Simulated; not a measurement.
# Pr4Sn2Zn10, PBE: a self-consistent calculation at fixed positions

Program: an electronic-structure code (development build), plane waves with its own PAW datasets. The cell is a slab in vacuum. It was generated, and needn't be a real material.

## Input

Lengths are in Å, energies in eV and positions fractional. Keys for the starting density, mixing and convergence are left out.

```yaml
crystal:
  lattice:
    - [8.619744, 0.0, 0.0]
    - [-0.30362, 9.295657, 0.0]
    - [0.0, 0.0, 15.574101]
  atoms:
    - { symbol: Pr, position: [0.503522, 0.775934, 0.179024] }
    - { symbol: Pr, position: [0.596776, 0.255932, 0.029754] }
    - { symbol: Pr, position: [0.124975, 0.014347, 0.251132] }
    - { symbol: Pr, position: [0.149678, 0.488245, 0.24456] }
    - { symbol: Sn, position: [0.180595, 0.745294, 0.09602] }
    - { symbol: Sn, position: [0.947319, 0.243693, 0.121976] }
    - { symbol: Zn, position: [0.638205, 0.882627, 0.026521] }
    - { symbol: Zn, position: [0.476061, 0.38864, 0.192802] }
    - { symbol: Zn, position: [0.482158, 0.103343, 0.215849] }
    - { symbol: Zn, position: [0.64475, 0.593391, 0.025246] }
    - { symbol: Zn, position: [0.323048, 0.985371, 0.062822] }
    - { symbol: Zn, position: [0.795397, 0.481401, 0.157394] }
    - { symbol: Zn, position: [0.789841, 0.004802, 0.161967] }
    - { symbol: Zn, position: [0.361323, 0.515766, 0.054194] }
    - { symbol: Zn, position: [0.864297, 0.757037, 0.137397] }
    - { symbol: Zn, position: [0.26099, 0.243576, 0.076775] }
kpoints:
  mp_grid: { grid: [2, 2, 1], shift: [0.0, 0.0, 0.0] }
magnetization:
  spin_polarized: false
scf:
  occupations: { method: fermi_dirac }
  lower_state_search: "off"
hamiltonian:
  pseudopotentials: { kind: paw }
  xc: pbe
basis:
  ecutwfc: 420
```

## Result

- Free energy: -72969.5671 eV per cell, -4560.5979 eV per atom (its zero depends on the PAW datasets)
- Energy extrapolated to zero smearing: -72968.3581 eV per cell
- Valence electrons: 200
- k-points at the start of the run: 4
- Spin: not polarised

Electrons near each atom are the smooth valence density's integral over a sphere (radii in Å: Pr 1.40, Sn 1.40, Zn 1.40). The spheres may overlap, only waves up to 11 Å⁻¹ are summed, and the values aren't ionic charges.

| Atom | Electrons |
|---|---|
| Pr 1 | 10.45 |
| Pr 2 | 10.39 |
| Pr 3 | 10.37 |
| Pr 4 | 10.36 |
| Sn 5 | 12.34 |
| Sn 6 | 12.31 |
| Zn 7 | 11.08 |
| Zn 8 | 11.13 |
| Zn 9 | 11.05 |
| Zn 10 | 11.12 |
| Zn 11 | 11.19 |
| Zn 12 | 11.14 |
| Zn 13 | 11.23 |
| Zn 14 | 11.17 |
| Zn 15 | 11.16 |
| Zn 16 | 11.19 |

Long-wave Fourier components of the smooth valence density, as its integral over the cell times exp(-iG·r), in electrons:

| h k l | d, Å | Re | Im |
|---|---|---|---|
| 0 0 1 | 15.574 | 122 | -125 |
| 0 1 0 | 9.296 | 1.90 | -1.77 |
| 1 0 0 | 8.615 | -25.0 | -3.13 |
| 0 1 1 | 7.982 | -6.17 | -0.48 |
| 0 1 -1 | 7.982 | 2.26 | 7.00 |
| 0 0 2 | 7.787 | 0.46 | -114 |
| 1 0 1 | 7.539 | -30.5 | 9.32 |
| 1 0 -1 | 7.539 | -18.5 | 1.49 |
| 1 -1 0 | 6.424 | 10.8 | -2.98 |
| 1 1 0 | 6.218 | -6.47 | 1.43 |
| 0 1 2 | 5.969 | -3.52 | 7.95 |
| 0 1 -2 | 5.969 | -7.19 | 7.84 |
| 1 -1 1 | 5.939 | 6.65 | -4.73 |
| 1 -1 -1 | 5.939 | 11.1 | 2.77 |

This state isn't known to be the ground state.
